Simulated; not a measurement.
# Sm2Pt4, a composed functional: a self-consistent calculation at fixed positions

Program: an electronic-structure code (development build), plane waves with its own PAW datasets. The cell is a known structure type with other elements put in, at an estimated volume. It was generated, and needn't be a real material.

## Input

Lengths are in Å, energies in eV and positions fractional. Keys for the starting density, mixing and convergence are left out.

```yaml
crystal:
  lattice:
    - [0.0, 3.83797372, 3.83797372]
    - [3.83797372, 0.0, 3.83797372]
    - [3.83797372, 3.83797372, 0.0]
  atoms:
    - { symbol: Sm, position: [0.0, 0.0, 0.0] }
    - { symbol: Sm, position: [0.25, 0.25, 0.25] }
    - { symbol: Pt, position: [0.625, 0.625, 0.625] }
    - { symbol: Pt, position: [0.125, 0.625, 0.625] }
    - { symbol: Pt, position: [0.625, 0.625, 0.125] }
    - { symbol: Pt, position: [0.625, 0.125, 0.625] }
kpoints:
  mp_grid: { grid: [4, 4, 4], shift: [0.0, 0.0, 0.0] }
magnetization:
  spin_polarized: false
scf:
  occupations: { method: gaussian, width: 0.1417 }
hamiltonian:
  pseudopotentials: { kind: paw }
  xc: { exchange: r2scan, correlation: pbe }
basis:
  ecutwfc: 500
```

## Result

- Free energy: -66650.5472 eV per cell, -11108.4245 eV per atom (its zero depends on the PAW datasets)
- Energy extrapolated to zero smearing: -66650.4854 eV per cell
- Valence electrons: 104
- k-points at the start of the run: 36 (the crystal's symmetry wasn't imposed)
- Spin: not polarised

Electrons near each atom are the smooth valence density's integral over a sphere (radii in Å: Sm 1.40, Pt 1.40). The spheres may overlap, only waves up to 11 Å⁻¹ are summed, and the values aren't ionic charges.

| Atom | Electrons |
|---|---|
| Sm 1 | 13.78 |
| Sm 2 | 13.78 |
| Pt 3 | 17.17 |
| Pt 4 | 17.17 |
| Pt 5 | 17.17 |
| Pt 6 | 17.17 |

Long-wave Fourier components of the smooth valence density, as its integral over the cell times exp(-iG·r), in electrons:

| h k l | d, Å | Re | Im |
|---|---|---|---|
| 0 1 0 | 4.432 | -8.42 | 8.42 |
| 1 0 0 | 4.432 | -8.43 | 8.41 |
| 0 0 1 | 4.432 | -8.42 | 8.42 |
| 1 1 1 | 4.432 | -8.41 | -8.43 |
| 1 -1 0 | 2.714 | 15.5 | 0.00 |
| 0 1 -1 | 2.714 | 15.5 | 0.00 |
| 1 0 -1 | 2.714 | 15.5 | 0.00 |
| 1 2 1 | 2.714 | 15.5 | 0.00 |
| 2 1 1 | 2.714 | 15.5 | -0.01 |
| 1 1 2 | 2.714 | 15.5 | 0.00 |
| 1 -1 1 | 2.314 | 17.9 | -17.9 |
| 1 -1 -1 | 2.314 | 17.9 | 17.9 |
| 0 1 2 | 2.314 | 17.9 | 17.9 |
| 0 2 1 | 2.314 | 17.9 | 17.9 |

This state isn't known to be the ground state.
